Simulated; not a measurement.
# Sr2Ge2O6, a composed functional: a self-consistent calculation at fixed positions

Program: an electronic-structure code (development build), plane waves with its own PAW datasets. The cell is a known structure type with other elements put in, at an estimated volume, with no exact symmetry. It was generated, and needn't be a real material.

## Input

Lengths are in Å, energies in eV and positions fractional. Keys for the starting density, mixing and convergence are left out.

```yaml
crystal:
  lattice:
    - [3.79702986, 0.05541066, -3.6859241]
    - [0.06814676, 3.84764889, 0.0127361]
    - [3.92028486, 0.08088285, 3.8091791]
  atoms:
    - { symbol: Sr, position: [0.999817, 0.017328, 0.98706] }
    - { symbol: Sr, position: [0.490216, 0.991276, 0.502745] }
    - { symbol: Ge, position: [0.983361, 0.51676, 0.529699] }
    - { symbol: Ge, position: [0.500927, 0.480842, 0.989873] }
    - { symbol: O, position: [0.248466, 0.511722, 0.764183] }
    - { symbol: O, position: [0.734328, 0.466046, 0.246403] }
    - { symbol: O, position: [0.992294, 0.030868, 0.521191] }
    - { symbol: O, position: [0.483659, 0.033582, 0.964235] }
    - { symbol: O, position: [0.248685, 0.509996, 0.246222] }
    - { symbol: O, position: [0.747696, 0.486428, 0.762056] }
kpoints:
  mp_grid: { grid: [4, 5, 4], shift: [0.0, 0.0, 0.0] }
magnetization:
  spin_polarized: false
scf:
  occupations: { method: fermi_dirac }
  lower_state_search: "off"
hamiltonian:
  pseudopotentials: { kind: paw }
  xc: { exchange: r2scan, correlation: pbesol }
basis:
  ecutwfc: 500
```

## Result

- Free energy: -19168.0713 eV per cell, -1916.8071 eV per atom (its zero depends on the PAW datasets)
- Energy extrapolated to zero smearing: -19168.0708 eV per cell
- Valence electrons: 84
- k-points at the start of the run: 42
- Spin: not polarised

Electrons near each atom are the smooth valence density's integral over a sphere (radii in Å: Sr 1.40, Ge 1.40, O 0.95). The spheres may overlap, only waves up to 11 Å⁻¹ are summed, and the values aren't ionic charges.

| Atom | Electrons |
|---|---|
| Sr 1 | 8.13 |
| Sr 2 | 8.10 |
| Ge 3 | 14.12 |
| Ge 4 | 14.86 |
| O 5 | 5.87 |
| O 6 | 5.78 |
| O 7 | 5.83 |
| O 8 | 5.90 |
| O 9 | 5.78 |
| O 10 | 5.97 |

Long-wave Fourier components of the smooth valence density, as its integral over the cell times exp(-iG·r), in electrons:

| h k l | d, Å | Re | Im |
|---|---|---|---|
| 0 0 1 | 5.462 | 1.31 | 5.61 |
| 1 0 0 | 5.289 | -0.58 | 0.47 |
| 1 0 1 | 3.855 | -19.2 | 0.16 |
| 0 1 0 | 3.846 | -19.5 | -3.42 |
| 1 0 -1 | 3.746 | -18.9 | -3.11 |
| 0 1 1 | 3.189 | -1.62 | -3.35 |
| 1 1 0 | 3.140 | 2.40 | 0.10 |
| 0 1 -1 | 3.102 | -0.84 | -2.75 |
| 1 -1 0 | 3.081 | -1.42 | -3.01 |
| 1 1 1 | 2.772 | 17.9 | 0.12 |
| 0 0 2 | 2.731 | 16.3 | 0.13 |
| 1 -1 -1 | 2.691 | 16.7 | -0.06 |
| 1 -1 1 | 2.676 | 17.8 | -2.10 |
| 1 1 -1 | 2.676 | 17.1 | 4.24 |

This state isn't known to be the ground state.
